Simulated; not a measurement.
# Ge2Rh2, PBE: a self-consistent calculation at fixed positions

Program: an electronic-structure code (development build), plane waves with its own PAW datasets. The cell is a known structure type with other elements put in, at an estimated volume. It was generated, and needn't be a real material.

## Input

Lengths are in Å, energies in eV and positions fractional. Keys for the starting density, mixing and convergence are left out.

```yaml
crystal:
  lattice:
    - [3.900215, 0.0, 0.0]
    - [0.0, 3.900215, 0.0]
    - [0.0, 0.0, 3.360465]
  atoms:
    - { symbol: Ge, position: [0.0, 0.0, 0.0] }
    - { symbol: Rh, position: [0.0, 0.5, 0.5] }
    - { symbol: Rh, position: [0.5, 0.0, 0.5] }
    - { symbol: Ge, position: [0.5, 0.5, 0.0] }
kpoints:
  mp_grid: { grid: [5, 5, 5], shift: [0.0, 0.0, 0.0] }
magnetization:
  spin_polarized: false
scf:
  occupations: { method: fermi_dirac }
  lower_state_search: "off"
hamiltonian:
  pseudopotentials: { kind: paw }
  xc: pbe
basis:
  ecutwfc: 420
```

## Result

- Free energy: -21396.2646 eV per cell, -5349.0662 eV per atom (its zero depends on the PAW datasets)
- Energy extrapolated to zero smearing: -21396.2285 eV per cell
- Valence electrons: 62
- k-points at the start of the run: 18
- Spin: not polarised

Electrons near each atom are the smooth valence density's integral over a sphere (radii in Å: Ge 1.40, Rh 1.40). The spheres may overlap, only waves up to 11 Å⁻¹ are summed, and the values aren't ionic charges.

| Atom | Electrons |
|---|---|
| Ge 1 | 13.50 |
| Rh 2 | 16.85 |
| Rh 3 | 16.85 |
| Ge 4 | 13.50 |

Long-wave Fourier components of the smooth valence density, as its integral over the cell times exp(-iG·r), in electrons:

| h k l | d, Å | Re | Im |
|---|---|---|---|
| 0 0 1 | 3.361 | -2.92 | 0.00 |
| 1 1 0 | 2.758 | -1.57 | 0.00 |
| 1 -1 0 | 2.758 | -1.57 | 0.00 |
| 1 1 1 | 2.132 | 30.0 | 0.00 |
| 1 1 -1 | 2.132 | 30.0 | 0.00 |
| 1 -1 1 | 2.132 | 30.0 | 0.00 |
| 1 -1 -1 | 2.132 | 30.0 | 0.00 |
| 0 2 0 | 1.950 | 27.2 | 0.00 |
| 2 0 0 | 1.950 | 27.2 | 0.00 |
| 0 2 1 | 1.687 | 2.73 | 0.00 |
| 0 2 -1 | 1.687 | 2.73 | 0.00 |
| 2 0 1 | 1.687 | 2.73 | 0.00 |
| 2 0 -1 | 1.687 | 2.73 | 0.00 |
| 0 0 2 | 1.680 | 22.1 | 0.00 |

This state isn't known to be the ground state.
